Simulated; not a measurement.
# Li4H4Pd, r2SCAN: a self-consistent calculation at fixed positions

Program: an electronic-structure code (development build), plane waves with its own PAW datasets. The cell is a known structure type with other elements put in, then strained and with its atoms displaced. It was generated, and needn't be a real material.

## Input

Lengths are in Å, energies in eV and positions fractional. Keys for the starting density, mixing and convergence are left out.

```yaml
crystal:
  lattice:
    - [0.016334, 0.026212, 4.219291]
    - [3.275092, -3.182818, 2.102035]
    - [3.281145, 3.205206, -2.076865]
  atoms:
    - { symbol: Li, position: [0.200316, 0.163052, 0.581237] }
    - { symbol: Li, position: [0.410753, 0.401724, 0.194852] }
    - { symbol: Li, position: [0.812483, 0.807083, 0.387192] }
    - { symbol: Li, position: [0.605153, 0.59408, 0.796111] }
    - { symbol: H, position: [0.338873, 0.766665, 0.377154] }
    - { symbol: H, position: [0.083718, 0.605928, 0.772319] }
    - { symbol: H, position: [0.69916, 0.239794, 0.599448] }
    - { symbol: H, position: [0.91274, 0.307173, 0.259404] }
    - { symbol: Pd, position: [0.963518, 0.009208, 6.6e-05] }
kpoints:
  mp_grid: { grid: [5, 4, 4], shift: [0.0, 0.0, 0.5] }
magnetization:
  spin_polarized: false
scf:
  occupations: { method: fermi_dirac, width: 0.0883 }
  lower_state_search: "off"
hamiltonian:
  pseudopotentials: { kind: paw }
  xc: r2scan
basis:
  ecutwfc: 500
```

## Result

- Free energy: -7872.6906 eV per cell, -874.7434 eV per atom (its zero depends on the PAW datasets)
- Energy extrapolated to zero smearing: -7872.6732 eV per cell
- Valence electrons: 34
- k-points at the start of the run: 40
- Spin: not polarised

Electrons near each atom are the smooth valence density's integral over a sphere (radii in Å: Li 1.40, H 0.66, Pd 1.40). The spheres may overlap, only waves up to 11 Å⁻¹ are summed, and the values aren't ionic charges.

| Atom | Electrons |
|---|---|
| Li 1 | 2.90 |
| Li 2 | 2.83 |
| Li 3 | 2.69 |
| Li 4 | 2.74 |
| H 5 | 0.64 |
| H 6 | 0.62 |
| H 7 | 0.63 |
| H 8 | 0.67 |
| Pd 9 | 17.24 |

Long-wave Fourier components of the smooth valence density, as its integral over the cell times exp(-iG·r), in electrons:

| h k l | d, Å | Re | Im |
|---|---|---|---|
| 0 0 1 | 4.600 | 11.2 | -0.43 |
| 0 1 0 | 4.569 | 12.2 | -1.05 |
| 1 1 0 | 3.560 | 12.9 | 1.80 |
| 1 0 0 | 3.545 | 11.5 | 3.21 |
| 1 0 -1 | 3.535 | 11.3 | 2.97 |
| 1 1 -1 | 3.505 | 11.2 | 3.20 |
| 0 1 1 | 3.278 | 9.62 | -0.95 |
| 0 1 -1 | 3.207 | 10.1 | -0.14 |
| 1 1 1 | 2.419 | 13.5 | 1.93 |
| 1 0 1 | 2.400 | 7.71 | 2.18 |
| 1 2 0 | 2.397 | 6.92 | 0.00 |
| 1 -1 -1 | 2.395 | 7.26 | 3.22 |
| 1 0 -2 | 2.391 | 13.4 | 1.10 |
| 1 -1 0 | 2.383 | 13.3 | 2.40 |

This state isn't known to be the ground state.
